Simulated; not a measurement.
# Si4N8, r2SCAN: a self-consistent calculation at fixed positions

Program: an electronic-structure code (development build), plane waves with its own PAW datasets. The cell is a known structure type with other elements put in, at an estimated volume. It was generated, and needn't be a real material.

## Input

Lengths are in Å, energies in eV and positions fractional. Keys for the starting density, mixing and convergence are left out.

```yaml
crystal:
  lattice:
    - [0.0, 5.064233, 0.0]
    - [4.41306, -2.532117, 0.0]
    - [0.0, 0.0, -8.278772]
  atoms:
    - { symbol: Si, position: [0.7151, 0.3362, 0.8121] }
    - { symbol: Si, position: [0.2849, 0.6638, 0.3121] }
    - { symbol: Si, position: [0.6211, 0.3362, 0.1879] }
    - { symbol: Si, position: [0.3789, 0.6638, 0.6879] }
    - { symbol: "N", position: [0.3315, 0.663, 0.5] }
    - { symbol: "N", position: [0.6685, 0.337, 0.0] }
    - { symbol: "N", position: [0.5714, 0.0, 0.75] }
    - { symbol: "N", position: [0.4286, 0.0, 0.25] }
    - { symbol: "N", position: [0.5711, 0.507, 0.7208] }
    - { symbol: "N", position: [0.4289, 0.493, 0.2208] }
    - { symbol: "N", position: [0.9359, 0.507, 0.2792] }
    - { symbol: "N", position: [0.0641, 0.493, 0.7792] }
kpoints:
  mp_grid: { grid: [4, 4, 2], shift: [0.0, 0.0, 0.5] }
magnetization:
  spin_polarized: false
scf:
  occupations: { method: fermi_dirac }
  lower_state_search: "off"
hamiltonian:
  pseudopotentials: { kind: paw }
  xc: r2scan
basis:
  ecutwfc: 500
```

## Result

- Free energy: -5626.2345 eV per cell, -468.8529 eV per atom (its zero depends on the PAW datasets)
- Energy extrapolated to zero smearing: -5626.0984 eV per cell
- Valence electrons: 56
- k-points at the start of the run: 7
- Spin: not polarised

Electrons near each atom are the smooth valence density's integral over a sphere (radii in Å: Si 1.40, N 1.02). The spheres may overlap, only waves up to 11 Å⁻¹ are summed, and the values aren't ionic charges.

| Atom | Electrons |
|---|---|
| Si 1 | 7.78 |
| Si 2 | 7.78 |
| Si 3 | 7.78 |
| Si 4 | 7.78 |
| N 5 | 5.18 |
| N 6 | 5.18 |
| N 7 | 5.17 |
| N 8 | 5.17 |
| N 9 | 5.19 |
| N 10 | 5.19 |
| N 11 | 5.19 |
| N 12 | 5.19 |

Long-wave Fourier components of the smooth valence density, as its integral over the cell times exp(-iG·r), in electrons:

| h k l | d, Å | Re | Im |
|---|---|---|---|
| 0 1 0 | 4.413 | -17.2 | 0.00 |
| 1 0 0 | 4.393 | -15.5 | 0.00 |
| 1 -1 0 | 4.393 | -15.5 | 0.00 |
| 0 0 2 | 4.139 | -20.9 | 0.00 |
| 0 1 1 | 3.894 | 0.00 | -9.29 |
| 0 1 -1 | 3.894 | 0.00 | -9.29 |
| 1 0 1 | 3.880 | -4.74 | 7.97 |
| 1 0 -1 | 3.880 | 4.74 | 7.97 |
| 1 -1 1 | 3.880 | -4.74 | -7.97 |
| 1 -1 -1 | 3.880 | 4.74 | -7.97 |
| 0 1 2 | 3.019 | 3.95 | 0.00 |
| 0 1 -2 | 3.019 | 3.95 | 0.00 |
| 1 0 2 | 3.013 | 4.09 | 5.26 |
| 1 0 -2 | 3.013 | 4.09 | -5.26 |

This state isn't known to be the ground state.
